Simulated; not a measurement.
# Pt4Sn4Hf4, r2SCAN: a self-consistent calculation at fixed positions

Program: an electronic-structure code (development build), plane waves with its own PAW datasets. The cell is strained, with displaced atoms. It was generated, and needn't be a real material.

## Input

Lengths are in Å, energies in eV and positions fractional. Keys for the starting density, mixing and convergence are left out.

```yaml
crystal:
  lattice:
    - [-3.075423, 3.188998, 6.183892]
    - [3.062598, -3.141976, 6.153968]
    - [3.049768, 3.146245, 0.008549]
  atoms:
    - { symbol: Pt, position: [0.262245, 0.24328, 0.984483] }
    - { symbol: Pt, position: [0.243059, 0.728396, 0.518759] }
    - { symbol: Pt, position: [0.750479, 0.267178, 0.498922] }
    - { symbol: Pt, position: [0.741139, 0.775472, 0.016775] }
    - { symbol: Sn, position: [0.995169, 0.00312, 0.008641] }
    - { symbol: Sn, position: [0.996703, 0.508217, 0.511342] }
    - { symbol: Sn, position: [0.482684, 0.99811, 0.52939] }
    - { symbol: Sn, position: [0.502778, 0.501404, 0.997935] }
    - { symbol: Hf, position: [0.121305, 0.128534, 0.509689] }
    - { symbol: Hf, position: [0.119162, 0.62834, 0.000171] }
    - { symbol: Hf, position: [0.630997, 0.11694, 0.012437] }
    - { symbol: Hf, position: [0.621877, 0.637516, 0.511482] }
kpoints:
  mp_grid: { grid: [3, 3, 4], shift: [0.0, 0.0, 0.0] }
magnetization:
  spin_polarized: false
scf:
  occupations: { method: fermi_dirac, width: 0.0111 }
  lower_state_search: "off"
hamiltonian:
  pseudopotentials: { kind: paw }
  xc: r2scan
basis:
  ecutwfc: 500
```

## Result

- Free energy: -137234.6826 eV per cell, -11436.2236 eV per atom (its zero depends on the PAW datasets)
- Energy extrapolated to zero smearing: -137234.6805 eV per cell
- Valence electrons: 232
- k-points at the start of the run: 19
- Spin: not polarised

Electrons near each atom are the smooth valence density's integral over a sphere (radii in Å: Pt 1.40, Sn 1.40, Hf 1.40). The spheres may overlap, only waves up to 11 Å⁻¹ are summed, and the values aren't ionic charges.

| Atom | Electrons |
|---|---|
| Pt 1 | 17.17 |
| Pt 2 | 17.21 |
| Pt 3 | 17.16 |
| Pt 4 | 17.28 |
| Sn 5 | 12.66 |
| Sn 6 | 12.65 |
| Sn 7 | 12.68 |
| Sn 8 | 12.57 |
| Hf 9 | 24.35 |
| Hf 10 | 24.44 |
| Hf 11 | 24.45 |
| Hf 12 | 24.40 |

Long-wave Fourier components of the smooth valence density, as the integral over the cell of the density times exp(-iG·r), in electrons:

| h k l | d, Å | Re | Im |
|---|---|---|---|
| 1 0 0 | 7.195 | -0.02 | 0.85 |
| 0 1 0 | 7.149 | 1.53 | 2.54 |
| 1 1 0 | 6.169 | -2.18 | 2.07 |
| 1 -1 0 | 4.407 | -0.23 | 3.51 |
| 0 0 1 | 4.380 | 0.15 | 4.85 |
| 1 0 1 | 3.788 | 3.94 | 1.34 |
| 0 1 -1 | 3.773 | 6.29 | 0.73 |
| 2 1 0 | 3.736 | 4.70 | 3.47 |
| 1 2 0 | 3.717 | -9.71 | -2.50 |
| 0 1 1 | 3.697 | 5.63 | -1.57 |
| 1 0 -1 | 3.696 | -6.80 | 2.91 |
| 2 0 0 | 3.597 | -11.1 | -74.9 |
| 1 1 1 | 3.578 | -7.76 | 77.1 |
| 0 2 0 | 3.574 | -14.1 | -75.6 |

This state isn't known to be the ground state.
